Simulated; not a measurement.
# Zn8Au4, PBE with spin-orbit coupling: a self-consistent calculation at fixed positions

Program: an electronic-structure code (development build), plane waves with its own PAW datasets. The cell is a known structure type with other elements put in, then strained and with its atoms displaced. It was generated, and needn't be a real material.

## Input

Lengths are in Å, energies in eV and positions fractional. Keys for the starting density, mixing and convergence are left out.

```yaml
crystal:
  lattice:
    - [6.101982, 0.019676, -0.031657]
    - [0.014546, 4.494129, -0.020217]
    - [-0.042748, -0.036927, 8.272587]
  atoms:
    - { symbol: Zn, position: [0.815626, 0.242331, 0.071221] }
    - { symbol: Zn, position: [0.690765, 0.728307, 0.574159] }
    - { symbol: Zn, position: [0.304389, 0.274296, 0.417297] }
    - { symbol: Zn, position: [0.16791, 0.740322, 0.927993] }
    - { symbol: Au, position: [0.262835, 0.228195, 0.092264] }
    - { symbol: Au, position: [0.221098, 0.783039, 0.607834] }
    - { symbol: Au, position: [0.775961, 0.259661, 0.410984] }
    - { symbol: Au, position: [0.680711, 0.750836, 0.897483] }
    - { symbol: Zn, position: [0.472568, 0.237534, 0.774464] }
    - { symbol: Zn, position: [0.020012, 0.746078, 0.288649] }
    - { symbol: Zn, position: [0.966068, 0.262287, 0.718914] }
    - { symbol: Zn, position: [0.527375, 0.739013, 0.230042] }
kpoints:
  mp_grid: { grid: [3, 4, 2], shift: [0.0, 0.0, 0.5] }
magnetization:
  noncollinear: true
  spin_orbit: true
scf:
  occupations: { method: fermi_dirac }
hamiltonian:
  pseudopotentials: { kind: paw_fr }
  xc: pbe
basis:
  ecutwfc: 420
```

## Result

- Free energy: -79300.4343 eV per cell, -6608.3695 eV per atom (its zero depends on the PAW datasets)
- Energy extrapolated to zero smearing: -79300.3662 eV per cell
- Valence electrons: 172
- k-points at the start of the run: 12
- Spin: spinor wavefunctions, with every site's spin moment under 0.01 μB

Electrons near each atom are the smooth valence density's integral over a sphere (radii in Å: Zn 1.40, Au 1.40). The spheres may overlap, only waves up to 11 Å⁻¹ are summed, and the values aren't ionic charges.

| Atom | Electrons |
|---|---|
| Zn 1 | 11.06 |
| Zn 2 | 11.16 |
| Zn 3 | 11.07 |
| Zn 4 | 11.11 |
| Au 5 | 17.79 |
| Au 6 | 17.74 |
| Au 7 | 17.80 |
| Au 8 | 17.78 |
| Zn 9 | 11.04 |
| Zn 10 | 10.99 |
| Zn 11 | 10.99 |
| Zn 12 | 10.96 |

Long-wave Fourier components of the smooth valence density, as its integral over the cell times exp(-iG·r), in electrons:

| h k l | d, Å | Re | Im |
|---|---|---|---|
| 0 0 1 | 8.272 | -1.15 | 2.23 |
| 1 0 0 | 6.102 | -0.57 | -0.15 |
| 1 0 -1 | 4.935 | -3.11 | -0.28 |
| 1 0 1 | 4.886 | -3.59 | -5.06 |
| 0 1 0 | 4.494 | 0.43 | -0.10 |
| 0 0 2 | 4.136 | 5.95 | 1.51 |
| 0 1 -1 | 3.964 | 15.0 | -2.09 |
| 0 1 1 | 3.934 | -9.58 | 1.64 |
| 1 1 0 | 3.630 | 0.03 | -8.35 |
| 1 -1 0 | 3.607 | 0.00 | -0.96 |
| 1 0 -2 | 3.440 | 20.6 | 4.91 |
| 1 0 2 | 3.407 | -16.4 | -2.45 |
| 1 1 -1 | 3.340 | -15.4 | -1.19 |
| 1 -1 1 | 3.308 | 12.1 | 1.00 |

This state isn't known to be the ground state.
